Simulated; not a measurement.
# Ag2Se2K2, a composed functional: a self-consistent calculation at fixed positions

Program: an electronic-structure code (development build), plane waves with its own PAW datasets. The cell matches entry 1509424 of the Crystallography Open Database, at 1.011 times its volume per atom.

## Input

Lengths are in Å, energies in eV and positions fractional. Keys for the starting density, mixing and convergence are left out.

```yaml
crystal:
  lattice:
    - [4.535951, 0.0, 0.0]
    - [0.0, 4.535951, 0.0]
    - [0.0, 0.0, 7.616784]
  atoms:
    - { symbol: Ag, position: [0.0, 0.0, 0.0] }
    - { symbol: Ag, position: [0.5, 0.5, 0.0] }
    - { symbol: Se, position: [0.0, 0.5, 0.2158] }
    - { symbol: Se, position: [0.5, 0.0, 0.7842] }
    - { symbol: K, position: [0.0, 0.5, 0.6579] }
    - { symbol: K, position: [0.5, 0.0, 0.3421] }
kpoints:
  mp_grid: { grid: [2, 2, 1], shift: [0, 0, 0] }
magnetization:
  spin_polarized: false
scf:
  occupations: { method: fermi_dirac }
hamiltonian:
  pseudopotentials: { kind: paw }
  xc:
    exchange: hjs_pbesol
    correlation: pbesol
    exx: { coeff: 0.297, omega: 0.155 }
basis:
  ecutwfc: 420
```

## Result

The hybrid ran on the mesh above. Its free energy and density were then corrected to a 4×4×3 mesh, by adding the change that a PBEsol run showed between the two meshes.

- Free energy: -29032.7208 eV per cell, -4838.7868 eV per atom (its zero depends on the PAW datasets)
- Valence electrons: 88
- k-points at the start of the run: 3
- Spin: not polarised

Electrons near each atom are the smooth valence density's integral over a sphere (radii in Å: Ag 1.40, Se 1.40, K 1.40). The spheres may overlap, only waves up to 11 Å⁻¹ are summed, and the values aren't ionic charges.

| Atom | Electrons |
|---|---|
| Ag 1 | 17.99 |
| Ag 2 | 17.99 |
| Se 3 | 15.03 |
| Se 4 | 15.03 |
| K 5 | 7.85 |
| K 6 | 7.85 |

Long-wave Fourier components of the smooth valence density, as the integral over the cell of the density times exp(-iG·r), in electrons:

| h k l | d, Å | Re | Im |
|---|---|---|---|
| 0 0 1 | 7.617 | 33.2 | 0.00 |
| 0 1 1 | 3.897 | 0.00 | 14.5 |
| 0 1 -1 | 3.897 | 0.00 | -14.5 |
| 1 0 1 | 3.897 | 0.00 | -14.5 |
| 1 0 -1 | 3.897 | 0.00 | 14.5 |
| 0 0 2 | 3.808 | 1.39 | 0.00 |
| 1 1 0 | 3.207 | -6.94 | 0.00 |
| 1 -1 0 | 3.207 | -6.94 | 0.00 |
| 1 1 1 | 2.956 | 26.1 | 0.00 |
| 1 1 -1 | 2.956 | 26.1 | 0.00 |
| 1 -1 1 | 2.956 | 26.1 | 0.00 |
| 1 -1 -1 | 2.956 | 26.1 | 0.00 |
| 0 1 2 | 2.917 | 0.00 | 17.8 |
| 0 1 -2 | 2.917 | 0.00 | -17.8 |

This state isn't known to be the ground state.
